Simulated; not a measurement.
# Er2Mn4, a composed functional: a self-consistent calculation at fixed positions

Program: an electronic-structure code (development build), plane waves with its own PAW datasets. The cell is a known structure type with other elements put in, at an estimated volume. It was generated, and needn't be a real material.

## Input

Lengths are in Å, energies in eV and positions fractional. Keys for the starting density, mixing and convergence are left out.

```yaml
crystal:
  lattice:
    - [0.0, 3.710309, 3.710309]
    - [3.710309, 0.0, 3.710309]
    - [3.710309, 3.710309, 0.0]
  atoms:
    - { symbol: Er, position: [0.0, 0.0, 0.0] }
    - { symbol: Er, position: [0.25, 0.25, 0.25] }
    - { symbol: Mn, position: [0.625, 0.625, 0.625] }
    - { symbol: Mn, position: [0.125, 0.625, 0.625] }
    - { symbol: Mn, position: [0.625, 0.625, 0.125] }
    - { symbol: Mn, position: [0.625, 0.125, 0.625] }
kpoints:
  mp_grid: { grid: [4, 4, 4], shift: [0.0, 0.0, 0.0] }
magnetization:
  spin_polarized: false
scf:
  occupations: { method: fermi_dirac, width: 0.0279 }
  lower_state_search: "off"
hamiltonian:
  pseudopotentials: { kind: paw }
  xc: { exchange: pbe, correlation: lda }
basis:
  ecutwfc: 420
```

## Result

- Free energy: -40029.3833 eV per cell, -6671.5639 eV per atom (its zero depends on the PAW datasets)
- Energy extrapolated to zero smearing: -40029.3053 eV per cell
- Valence electrons: 104
- k-points at the start of the run: 8
- Spin: not polarised

Electrons near each atom are the smooth valence density's integral over a sphere (radii in Å: Er 1.40, Mn 1.40). The spheres may overlap, only waves up to 11 Å⁻¹ are summed, and the values aren't ionic charges.

| Atom | Electrons |
|---|---|
| Er 1 | 20.17 |
| Er 2 | 20.17 |
| Mn 3 | 14.56 |
| Mn 4 | 14.56 |
| Mn 5 | 14.56 |
| Mn 6 | 14.56 |

Long-wave Fourier components of the smooth valence density, as its integral over the cell times exp(-iG·r), in electrons:

| h k l | d, Å | Re | Im |
|---|---|---|---|
| 0 0 1 | 4.284 | -0.02 | 0.02 |
| 0 1 0 | 4.284 | -0.02 | 0.02 |
| 1 0 0 | 4.284 | -0.02 | 0.02 |
| 1 1 1 | 4.284 | -0.02 | -0.02 |
| 0 1 -1 | 2.624 | 26.4 | 0.00 |
| 1 0 -1 | 2.624 | 26.4 | 0.00 |
| 1 1 2 | 2.624 | 26.4 | 0.00 |
| 1 2 1 | 2.624 | 26.4 | 0.00 |
| 1 -1 0 | 2.624 | 26.4 | 0.00 |
| 2 1 1 | 2.624 | 26.4 | 0.00 |
| 0 1 2 | 2.237 | 23.4 | 23.4 |
| 0 2 1 | 2.237 | 23.4 | 23.4 |
| 1 0 2 | 2.237 | 23.4 | 23.4 |
| 1 1 -1 | 2.237 | 23.4 | -23.4 |

This state isn't known to be the ground state.
